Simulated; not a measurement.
# Pb2Ni3S2, PBE with spin-orbit coupling: a self-consistent calculation at fixed positions

Program: an electronic-structure code (development build), plane waves with its own PAW datasets. The cell is strained, with displaced atoms. It was generated, and needn't be a real material.

## Input

Lengths are in Å, energies in eV and positions fractional. Keys for the starting density, mixing and convergence are left out.

```yaml
crystal:
  lattice:
    - [2.789029, -1.554835, -4.489419]
    - [0.064051, 3.123318, -4.455018]
    - [2.712051, 1.584351, 4.431844]
  atoms:
    - { symbol: Pb, position: [0.049384, 0.988883, 0.024323] }
    - { symbol: Pb, position: [0.509489, 0.501127, 0.498732] }
    - { symbol: Ni, position: [0.505484, 0.028626, 0.514906], spin: 2, spin_axis: [0.49927, 0.29167, 0.81588] }
    - { symbol: Ni, position: [0.999794, 0.516697, 0.536211], spin: 2, spin_axis: [0.49927, 0.29167, 0.81588] }
    - { symbol: Ni, position: [0.999197, 0.024716, 0.496657], spin: 2, spin_axis: [0.49927, 0.29167, 0.81588] }
    - { symbol: S, position: [0.305953, 0.302037, 0.859723] }
    - { symbol: S, position: [0.712024, 0.670951, 0.092826] }
kpoints:
  mp_grid: { grid: [4, 4, 4], shift: [0.5, 0.5, 0.5] }
magnetization:
  noncollinear: true
  spin_orbit: true
scf:
  occupations: { method: fermi_dirac }
hamiltonian:
  pseudopotentials: { kind: paw_fr }
  xc: pbe
total_charge: -1
basis:
  ecutwfc: 420
```

## Result

- Free energy: -43201.0775 eV per cell, -6171.5825 eV per atom (its zero depends on the PAW datasets)
- Energy extrapolated to zero smearing: -43201.0262 eV per cell
- Valence electrons: 95
- k-points at the start of the run: 64
- Spin: spinor wavefunctions, with every site's spin moment under 0.01 μB

Electrons near each atom are the smooth valence density's integral over a sphere (radii in Å: Pb 1.40, Ni 1.38, S 1.32). The spheres may overlap, only waves up to 11 Å⁻¹ are summed, and the values aren't ionic charges.

| Atom | Electrons |
|---|---|
| Pb 1 | 12.23 |
| Pb 2 | 12.30 |
| Ni 3 | 18.03 |
| Ni 4 | 18.10 |
| Ni 5 | 17.84 |
| S 6 | 5.70 |
| S 7 | 5.43 |

Long-wave Fourier components of the smooth valence density, as its integral over the cell times exp(-iG·r), in electrons:

| h k l | d, Å | Re | Im |
|---|---|---|---|
| 1 0 0 | 4.481 | 12.9 | -1.72 |
| 0 0 1 | 4.467 | -40.7 | 3.98 |
| 1 1 -1 | 4.458 | 14.6 | 2.74 |
| 0 1 0 | 4.425 | 12.0 | -3.09 |
| 1 1 0 | 3.913 | -1.99 | -0.51 |
| 1 0 -1 | 3.846 | -2.32 | -3.08 |
| 0 1 -1 | 3.823 | -3.13 | 8.12 |
| 2 1 -1 | 2.754 | 4.46 | 1.50 |
| 1 0 1 | 2.750 | 1.88 | -2.21 |
| 0 1 1 | 2.732 | 1.64 | 0.85 |
| 1 2 -1 | 2.720 | 4.63 | -0.74 |
| 1 1 -2 | 2.716 | 3.26 | -7.46 |
| 1 -1 0 | 2.707 | 4.12 | -4.62 |
| 2 1 0 | 2.363 | 13.3 | -5.71 |

This state isn't known to be the ground state.
